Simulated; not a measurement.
# Fe4Ti2, r2SCAN: a self-consistent calculation at fixed positions

Program: an electronic-structure code (development build), plane waves with its own PAW datasets. The cell is a known structure type with other elements put in, then strained and with its atoms displaced. It was generated, and needn't be a real material.

## Input

Lengths are in Å, energies in eV and positions fractional. Keys for the starting density, mixing and convergence are left out.

```yaml
crystal:
  lattice:
    - [-0.027798, 3.364054, 3.356366]
    - [3.348215, -0.014369, 3.342937]
    - [3.323009, 3.325418, 0.010838]
  atoms:
    - { symbol: Fe, position: [0.6198, 0.609661, 0.587174] }
    - { symbol: Fe, position: [0.163985, 0.584739, 0.600366] }
    - { symbol: Fe, position: [0.589041, 0.657615, 0.143014] }
    - { symbol: Fe, position: [0.720727, 0.129618, 0.591547] }
    - { symbol: Ti, position: [0.063857, 0.002252, 0.975585] }
    - { symbol: Ti, position: [0.230933, 0.229724, 0.229517] }
kpoints:
  mp_grid: { grid: [5, 5, 5], shift: [0.5, 0.0, 0.0] }
magnetization:
  spin_polarized: false
scf:
  occupations: { method: fermi_dirac, width: 0.023 }
  lower_state_search: "off"
hamiltonian:
  pseudopotentials: { kind: paw }
  xc: r2scan
basis:
  ecutwfc: 500
```

## Result

- Free energy: -22949.6037 eV per cell, -3824.9340 eV per atom (its zero depends on the PAW datasets)
- Energy extrapolated to zero smearing: -22949.5977 eV per cell
- Valence electrons: 88
- k-points at the start of the run: 63
- Spin: not polarised

Electrons near each atom are the smooth valence density's integral over a sphere (radii in Å: Fe 1.40, Ti 1.40). The spheres may overlap, only waves up to 11 Å⁻¹ are summed, and the values aren't ionic charges.

| Atom | Electrons |
|---|---|
| Fe 1 | 16.64 |
| Fe 2 | 16.48 |
| Fe 3 | 16.63 |
| Fe 4 | 16.52 |
| Ti 5 | 11.05 |
| Ti 6 | 11.21 |

Long-wave Fourier components of the smooth valence density, as its integral over the cell times exp(-iG·r), in electrons:

| h k l | d, Å | Re | Im |
|---|---|---|---|
| 1 0 0 | 3.897 | -7.10 | 5.32 |
| 0 1 0 | 3.877 | -9.60 | 7.47 |
| 1 1 1 | 3.854 | -19.2 | -5.80 |
| 0 0 1 | 3.838 | -14.6 | 3.99 |
| 1 0 1 | 3.352 | -1.69 | -2.68 |
| 0 1 1 | 3.349 | 10.6 | -0.06 |
| 1 1 0 | 3.344 | 8.50 | -7.41 |
| 1 -1 0 | 2.388 | 13.1 | 11.3 |
| 2 1 1 | 2.376 | 5.72 | -10.9 |
| 1 0 -1 | 2.367 | 8.79 | -11.7 |
| 1 2 1 | 2.366 | 11.4 | 2.14 |
| 0 1 -1 | 2.359 | 11.6 | 1.85 |
| 1 1 2 | 2.351 | 12.0 | -0.37 |
| 2 0 1 | 2.034 | 18.4 | 3.43 |

This state isn't known to be the ground state.
